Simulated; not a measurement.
# Zr4O8, PBE: a self-consistent calculation at fixed positions

Program: an electronic-structure code (development build), plane waves with its own PAW datasets. The cell is strained, with displaced atoms. It was generated, and needn't be a real material.

## Input

Lengths are in Å, energies in eV and positions fractional. Keys for the starting density, mixing and convergence are left out.

```yaml
crystal:
  lattice:
    - [5.038817, -0.006178, -0.01805]
    - [-0.006362, 5.105299, -0.014496]
    - [-0.760394, -0.013343, 5.121906]
  atoms:
    - { symbol: Zr, position: [0.27535, 0.032774, 0.215379] }
    - { symbol: Zr, position: [0.722601, 0.538025, 0.289901] }
    - { symbol: Zr, position: [0.727243, 0.96268, 0.793595] }
    - { symbol: Zr, position: [0.271924, 0.469826, 0.708683] }
    - { symbol: O, position: [0.090594, 0.353972, 0.314696] }
    - { symbol: O, position: [0.917666, 0.861655, 0.187164] }
    - { symbol: O, position: [0.917093, 0.64386, 0.690334] }
    - { symbol: O, position: [0.081232, 0.145044, 0.815433] }
    - { symbol: O, position: [0.44477, 0.763829, 0.481979] }
    - { symbol: O, position: [0.571045, 0.266917, 0.013481] }
    - { symbol: O, position: [0.562214, 0.231725, 0.514817] }
    - { symbol: O, position: [0.447552, 0.737466, 0.984637] }
kpoints:
  mp_grid: { grid: [4, 4, 4], shift: [0.0, 0.0, 0.5] }
magnetization:
  spin_polarized: false
scf:
  occupations: { method: gaussian, width: 0.0439 }
  lower_state_search: "off"
hamiltonian:
  pseudopotentials: { kind: paw }
  xc: pbe
basis:
  ecutwfc: 420
```

## Result

- Free energy: -21295.2459 eV per cell, -1774.6038 eV per atom (its zero depends on the PAW datasets)
- Energy extrapolated to zero smearing: -21295.2459 eV per cell
- Valence electrons: 96
- k-points at the start of the run: 32
- Spin: not polarised

Electrons near each atom are the smooth valence density's integral over a sphere (radii in Å: Zr 1.40, O 0.95). The spheres may overlap, only waves up to 11 Å⁻¹ are summed, and the values aren't ionic charges.

| Atom | Electrons |
|---|---|
| Zr 1 | 10.58 |
| Zr 2 | 10.49 |
| Zr 3 | 10.60 |
| Zr 4 | 10.51 |
| O 5 | 5.82 |
| O 6 | 5.84 |
| O 7 | 5.84 |
| O 8 | 5.82 |
| O 9 | 5.85 |
| O 10 | 5.82 |
| O 11 | 5.82 |
| O 12 | 5.84 |

Long-wave Fourier components of the smooth valence density, as its integral over the cell times exp(-iG·r), in electrons:

| h k l | d, Å | Re | Im |
|---|---|---|---|
| 0 0 1 | 5.119 | -0.02 | -0.15 |
| 0 1 0 | 5.105 | 0.26 | 0.47 |
| 1 0 0 | 4.981 | -6.70 | 0.61 |
| 1 0 -1 | 3.873 | 0.64 | 0.39 |
| 0 1 -1 | 3.625 | 9.88 | 0.53 |
| 0 1 1 | 3.605 | 9.61 | -0.35 |
| 1 -1 0 | 3.571 | 6.69 | 0.75 |
| 1 1 0 | 3.560 | -6.27 | -0.24 |
| 1 0 1 | 3.329 | -0.08 | 1.39 |
| 1 1 -1 | 3.088 | 22.3 | 0.00 |
| 1 -1 -1 | 3.083 | 21.5 | 0.71 |
| 1 -1 1 | 2.796 | -11.0 | -0.36 |
| 1 1 1 | 2.781 | -10.7 | -0.29 |
| 0 0 2 | 2.559 | -12.5 | 0.94 |

This state isn't known to be the ground state.
